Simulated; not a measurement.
# BaTiO3, revPBE0: a self-consistent calculation at fixed positions

Program: an electronic-structure code (development build), plane waves with its own PAW datasets. The cell is strained, with displaced atoms. It was generated, and needn't be a real material.

## Input

Lengths are in Å, energies in eV and positions fractional. Keys for the starting density, mixing and convergence are left out.

```yaml
crystal:
  lattice:
    - [3.997167, 0.015079, -0.109143]
    - [0.025191, 4.13521, -0.074402]
    - [-0.098992, -0.063647, 4.023709]
  atoms:
    - { symbol: Ba, position: [0.988025, 0.988646, 0.005178] }
    - { symbol: Ti, position: [0.49597, 0.478953, 0.480656] }
    - { symbol: O, position: [0.518195, 0.501764, 0.016376] }
    - { symbol: O, position: [0.023762, 0.50714, 0.513379] }
    - { symbol: O, position: [0.509087, 0.018942, 0.506344] }
kpoints:
  mp_grid: { grid: [3, 3, 3], shift: [0, 0, 0] }
magnetization:
  spin_polarized: false
scf:
  occupations: { method: fermi_dirac }
hamiltonian:
  pseudopotentials: { kind: paw }
  xc: revpbe0
basis:
  ecutwfc: 420
```

## Result

The hybrid ran on the mesh above. Its free energy and density were then corrected to a 5×4×5 mesh, by adding the change that a revPBE run showed between the two meshes.

- Free energy: -10172.9950 eV per cell, -2034.5990 eV per atom (its zero depends on the PAW datasets)
- Valence electrons: 40
- k-points at the start of the run: 14
- Spin: not polarised

Electrons near each atom are the smooth valence density's integral over a sphere (radii in Å: Ba 1.40, Ti 1.40, O 0.95). The spheres may overlap, only waves up to 11 Å⁻¹ are summed, and the values aren't ionic charges.

| Atom | Electrons |
|---|---|
| Ba 1 | 7.41 |
| Ti 2 | 11.65 |
| O 3 | 5.75 |
| O 4 | 5.75 |
| O 5 | 5.73 |

Long-wave Fourier components of the smooth valence density, as its integral over the cell times exp(-iG·r), in electrons:

| h k l | d, Å | Re | Im |
|---|---|---|---|
| 0 1 0 | 4.133 | -8.48 | -1.12 |
| 0 0 1 | 4.018 | -8.45 | -1.13 |
| 1 0 0 | 3.993 | -8.52 | 0.27 |
| 0 1 -1 | 2.930 | 5.73 | 0.54 |
| 1 0 -1 | 2.908 | 5.61 | -0.06 |
| 1 1 0 | 2.884 | 5.60 | 2.68 |
| 1 -1 0 | 2.860 | 5.48 | -0.99 |
| 0 1 1 | 2.834 | 5.28 | 2.51 |
| 1 0 1 | 2.762 | 5.37 | 2.65 |
| 1 1 -1 | 2.413 | 7.63 | -0.90 |
| 1 -1 -1 | 2.345 | 7.47 | 1.69 |
| 1 -1 1 | 2.315 | 7.02 | -1.50 |
| 1 1 1 | 2.279 | 6.84 | -3.97 |
| 0 2 0 | 2.067 | 15.3 | 0.31 |

This state isn't known to be the ground state.
